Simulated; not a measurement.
# F6Rb3Y, Hartree-Fock: a self-consistent calculation at fixed positions

Program: an electronic-structure code (development build), plane waves with its own PAW datasets. The cell matches entry 1529659 of the Crystallography Open Database, at 0.972 times its volume per atom.

## Input

Lengths are in Å, energies in eV and positions fractional. Keys for the starting density, mixing and convergence are left out.

```yaml
crystal:
  lattice:
    - [0.0, 6.48902, 0.0]
    - [6.48902, 0.0, 0.0]
    - [3.24451, 3.24451, -4.656243]
  atoms:
    - { symbol: F, position: [0.21, 0.21, 0.58] }
    - { symbol: F, position: [0.79, 0.79, 0.42] }
    - { symbol: Rb, position: [0.75, 0.25, 0.5] }
    - { symbol: Rb, position: [0.25, 0.75, 0.5] }
    - { symbol: Rb, position: [0.5, 0.5, 0.0] }
    - { symbol: F, position: [0.0, 0.29, 0.0] }
    - { symbol: F, position: [0.29, 0.0, 0.0] }
    - { symbol: F, position: [0.0, 0.71, 0.0] }
    - { symbol: F, position: [0.71, 0.0, 0.0] }
    - { symbol: "Y", position: [0.0, 0.0, 0.0] }
kpoints:
  mp_grid: { grid: [2, 2, 3], shift: [0, 0, 0] }
magnetization:
  spin_polarized: false
scf:
  occupations: { method: cold, width: 0.0225 }
hamiltonian:
  pseudopotentials: { kind: paw }
  xc: hf
basis:
  ecutwfc: 420
```

## Result

The hybrid ran on the mesh above. Its free energy and density were then corrected to a 4×4×4 mesh, by adding the change that a PBE run showed between the two meshes.

- Free energy: -18297.2782 eV per cell, -1829.7278 eV per atom (its zero depends on the PAW datasets)
- Valence electrons: 80
- k-points at the start of the run: 6
- Spin: not polarised

Electrons near each atom are the smooth valence density's integral over a sphere (radii in Å: F 0.96, Rb 1.40, Y 1.40). The spheres may overlap, only waves up to 11 Å⁻¹ are summed, and the values aren't ionic charges.

| Atom | Electrons |
|---|---|
| F 1 | 6.90 |
| F 2 | 6.90 |
| Rb 3 | 7.47 |
| Rb 4 | 7.47 |
| Rb 5 | 7.44 |
| F 6 | 6.95 |
| F 7 | 6.95 |
| F 8 | 6.95 |
| F 9 | 6.95 |
| Y 10 | 10.67 |

Long-wave Fourier components of the smooth valence density, as its integral over the cell times exp(-iG·r), in electrons:

| h k l | d, Å | Re | Im |
|---|---|---|---|
| 0 1 0 | 5.324 | 15.0 | 0.00 |
| 0 1 1 | 5.324 | 15.0 | 0.00 |
| 1 0 0 | 5.324 | 15.0 | 0.00 |
| 1 0 1 | 5.324 | 15.0 | 0.00 |
| 0 0 1 | 4.656 | 16.2 | 0.00 |
| 1 1 1 | 4.588 | 7.84 | 0.00 |
| 1 -1 0 | 4.588 | 7.84 | 0.00 |
| 1 1 0 | 3.268 | 3.43 | 0.00 |
| 1 -1 1 | 3.268 | 3.43 | 0.00 |
| 1 -1 -1 | 3.268 | 3.43 | 0.00 |
| 1 1 2 | 3.268 | 3.43 | 0.00 |
| 0 2 1 | 3.244 | 32.9 | 0.00 |
| 2 0 1 | 3.244 | 32.9 | 0.00 |
| 0 1 2 | 2.800 | 1.91 | 0.00 |

This state isn't known to be the ground state.
